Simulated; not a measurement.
# Ag4Na4O4, a composed functional: a self-consistent calculation at fixed positions

Program: an electronic-structure code (development build), plane waves with its own PAW datasets. The cell is a slab in vacuum. It was generated, and needn't be a real material.

## Input

Lengths are in Å, energies in eV and positions fractional. Keys for the starting density, mixing and convergence are left out.

```yaml
crystal:
  lattice:
    - [9.56382, 0.0, 0.0]
    - [-0.048583, 4.663, 0.0]
    - [0.0, 0.0, 21.60634764]
  atoms:
    - { symbol: Ag, position: [0.842814, 0.668312, 0.60631756] }
    - { symbol: Ag, position: [0.853532, 0.681031, 0.4661656] }
    - { symbol: Ag, position: [0.533298, 0.708892, 0.46333912] }
    - { symbol: Ag, position: [0.522107, 0.684123, 0.60245077] }
    - { symbol: Na, position: [0.195465, 0.678336, 0.60659709] }
    - { symbol: Na, position: [0.34946, 0.190836, 0.54090644] }
    - { symbol: Na, position: [0.161986, 0.695454, 0.4584891] }
    - { symbol: Na, position: [0.024832, 0.199137, 0.54120024] }
    - { symbol: O, position: [0.183218, 0.196899, 0.44229035] }
    - { symbol: O, position: [0.991824, 0.71527, 0.5357905] }
    - { symbol: O, position: [0.672997, 0.67678, 0.39340291] }
    - { symbol: O, position: [0.387808, 0.668886, 0.5333363] }
kpoints:
  mp_grid: { grid: [2, 4, 1], shift: [0.5, 0.5, 0.0] }
magnetization:
  spin_polarized: false
scf:
  occupations: { method: fermi_dirac }
  lower_state_search: "off"
hamiltonian:
  pseudopotentials: { kind: paw }
  xc: { exchange: { b88: 0.83, slater: 0.17 }, correlation: lda }
efield:
  axis: 3
  dipole_correction: true
basis:
  ecutwfc: 420
```

## Result

- Free energy: -38771.8078 eV per cell, -3230.9840 eV per atom (its zero depends on the PAW datasets)
- Energy extrapolated to zero smearing: -38771.6076 eV per cell
- Valence electrons: 136
- k-points at the start of the run: 4
- Spin: not polarised

Electrons near each atom are the smooth valence density's integral over a sphere (radii in Å: Ag 1.40, Na 1.40, O 0.95). The spheres may overlap, only waves up to 11 Å⁻¹ are summed, and the values aren't ionic charges.

| Atom | Electrons |
|---|---|
| Ag 1 | 17.98 |
| Ag 2 | 18.04 |
| Ag 3 | 18.12 |
| Ag 4 | 18.11 |
| Na 5 | 8.24 |
| Na 6 | 8.33 |
| Na 7 | 8.34 |
| Na 8 | 8.34 |
| O 9 | 5.37 |
| O 10 | 5.64 |
| O 11 | 5.37 |
| O 12 | 5.64 |

Long-wave Fourier components of the smooth valence density, as its integral over the cell times exp(-iG·r), in electrons:

| h k l | d, Å | Re | Im |
|---|---|---|---|
| 0 0 1 | 21.606 | -121 | 19.0 |
| 0 0 2 | 10.803 | 83.5 | -27.4 |
| 1 0 0 | 9.563 | -2.94 | 8.73 |
| 1 0 1 | 8.745 | 1.79 | -6.03 |
| 1 0 -1 | 8.745 | 1.55 | -5.70 |
| 0 0 3 | 7.202 | -37.7 | 20.6 |
| 1 0 2 | 7.161 | 0.02 | -0.95 |
| 1 0 -2 | 7.161 | 2.96 | -1.19 |
| 1 0 3 | 5.753 | -0.49 | 8.37 |
| 1 0 -3 | 5.753 | -9.37 | 7.83 |
| 0 0 4 | 5.402 | 0.26 | -1.68 |
| 2 0 0 | 4.782 | 14.4 | 9.76 |
| 1 0 4 | 4.703 | -1.47 | -12.4 |
| 1 0 -4 | 4.703 | 15.4 | -10.2 |

This state isn't known to be the ground state.
